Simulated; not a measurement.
# SnF2N2H4, PBE: a self-consistent calculation at fixed positions

Program: an electronic-structure code (development build), plane waves with its own PAW datasets. The cell is strained, with displaced atoms. It was generated, and needn't be a real material.

## Input

Lengths are in Å, energies in eV and positions fractional. Keys for the starting density, mixing and convergence are left out.

```yaml
crystal:
  lattice:
    - [-0.028172, 3.4349, 0.030204]
    - [5.430478, -1.763813, -0.130335]
    - [1.487579, -0.056952, -4.895692]
  atoms:
    - { symbol: Sn, position: [0.987997, 0.996177, 0.013171] }
    - { symbol: F, position: [0.867096, 0.759666, 0.75694] }
    - { symbol: F, position: [0.119992, 0.24117, 0.253124] }
    - { symbol: "N", position: [0.614884, 0.217459, 0.777835] }
    - { symbol: "N", position: [0.37856, 0.778167, 0.237516] }
    - { symbol: H, position: [0.622632, 0.213627, 0.577205] }
    - { symbol: H, position: [0.384919, 0.777535, 0.442988] }
    - { symbol: H, position: [0.705953, 0.408302, 0.777426] }
    - { symbol: H, position: [0.288557, 0.601183, 0.212295] }
kpoints:
  mp_grid: { grid: [6, 4, 4], shift: [0.0, 0.0, 0.0] }
magnetization:
  spin_polarized: false
scf:
  occupations: { method: fermi_dirac, width: 0.063 }
  lower_state_search: "off"
hamiltonian:
  pseudopotentials: { kind: paw }
  xc: pbe
basis:
  ecutwfc: 420
```

## Result

- Free energy: -8475.4222 eV per cell, -941.7136 eV per atom (its zero depends on the PAW datasets)
- Energy extrapolated to zero smearing: -8475.4222 eV per cell
- Valence electrons: 42
- k-points at the start of the run: 52
- Spin: not polarised

Electrons near each atom are the smooth valence density's integral over a sphere (radii in Å: Sn 1.40, F 0.96, N 1.02, H 0.66). The spheres may overlap, only waves up to 11 Å⁻¹ are summed, and the values aren't ionic charges.

| Atom | Electrons |
|---|---|
| Sn 1 | 12.39 |
| F 2 | 6.68 |
| F 3 | 6.69 |
| N 4 | 5.27 |
| N 5 | 5.30 |
| H 6 | 0.92 |
| H 7 | 0.88 |
| H 8 | 0.92 |
| H 9 | 0.97 |

Long-wave Fourier components of the smooth valence density, as its integral over the cell times exp(-iG·r), in electrons:

| h k l | d, Å | Re | Im |
|---|---|---|---|
| 0 1 0 | 5.149 | 12.6 | 0.31 |
| 0 0 1 | 4.862 | 11.0 | -0.84 |
| 0 1 1 | 4.257 | 6.90 | -0.46 |
| 1 -1 0 | 3.268 | 9.92 | 0.80 |
| 1 0 0 | 3.247 | 9.97 | 0.87 |
| 0 1 -1 | 3.088 | 11.1 | 0.78 |
| 1 -1 -1 | 2.870 | -4.47 | 0.25 |
| 1 0 1 | 2.808 | -5.55 | -0.05 |
| 0 2 1 | 2.640 | 7.72 | -0.21 |
| 1 0 -1 | 2.604 | 19.5 | 1.91 |
| 1 -1 1 | 2.578 | 18.4 | -0.30 |
| 0 2 0 | 2.574 | -9.08 | 0.18 |
| 0 1 2 | 2.522 | 6.80 | -0.90 |
| 1 -2 0 | 2.441 | 4.37 | -0.08 |

This state isn't known to be the ground state.
